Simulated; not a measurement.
# CH4, revPBE: a self-consistent calculation at fixed positions

Program: an electronic-structure code (development build), plane waves with its own PAW datasets. The system is an isolated atom, molecule or cluster in a periodic box.

## Input

Lengths are in Å, energies in eV and positions fractional. Keys for the starting density, mixing and convergence are left out.

```yaml
crystal:
  lattice:
    - [13.540768, 0.0, 0.0]
    - [0.0, 13.652659, 0.0]
    - [0.0, 0.0, 13.694333]
  atoms:
    - { symbol: C, position: [0.501755872, 0.490087034, 0.495097367] }
    - { symbol: H, position: [0.538578362, 0.560654732, 0.49661499] }
    - { symbol: H, position: [0.442975694, 0.495564232, 0.438008277] }
    - { symbol: H, position: [0.557024306, 0.439345268, 0.472714646] }
    - { symbol: H, position: [0.479052564, 0.469097219, 0.561991723] }
kpoints:
  mp_grid: { grid: [1, 1, 1], shift: [0.0, 0.0, 0.0] }
magnetization:
  spin_polarized: false
scf:
  occupations: { method: fixed }
  lower_state_search: "off"
hamiltonian:
  pseudopotentials: { kind: paw }
  xc: revpbe
basis:
  ecutwfc: 420
```

## Result

- Free energy: -316.9791 eV per cell, -63.3958 eV per atom (its zero depends on the PAW datasets)
- Valence electrons: 8
- k-points at the start of the run: 1
- Spin: not polarised

Electrons near each atom are the smooth valence density's integral over a sphere (radii in Å: C 1.06, H 0.66). The spheres may overlap, only waves up to 11 Å⁻¹ are summed, and the values aren't ionic charges.

| Atom | Electrons |
|---|---|
| C 1 | 4.70 |
| H 2 | 0.88 |
| H 3 | 0.84 |
| H 4 | 0.91 |
| H 5 | 0.98 |

Long-wave Fourier components of the smooth valence density, as its integral over the cell times exp(-iG·r), in electrons:

| h k l | d, Å | Re | Im |
|---|---|---|---|
| 0 0 1 | 13.694 | -7.66 | -0.31 |
| 0 1 0 | 13.653 | -7.65 | -0.46 |
| 1 0 0 | 13.541 | -7.65 | 0.14 |
| 0 1 1 | 9.669 | 7.32 | 0.72 |
| 0 1 -1 | 9.669 | 7.33 | 0.13 |
| 1 0 1 | 9.629 | 7.32 | 0.11 |
| 1 0 -1 | 9.629 | 7.34 | -0.44 |
| 1 1 0 | 9.614 | 7.33 | 0.32 |
| 1 -1 0 | 9.614 | 7.32 | -0.54 |
| 1 1 1 | 7.869 | -7.00 | -0.56 |
| 1 1 -1 | 7.869 | -7.05 | 0.01 |
| 1 -1 1 | 7.869 | -6.99 | 0.29 |
| 1 -1 -1 | 7.869 | -7.02 | 0.77 |
| 0 0 2 | 6.847 | 6.73 | 0.57 |

This state isn't known to be the ground state.
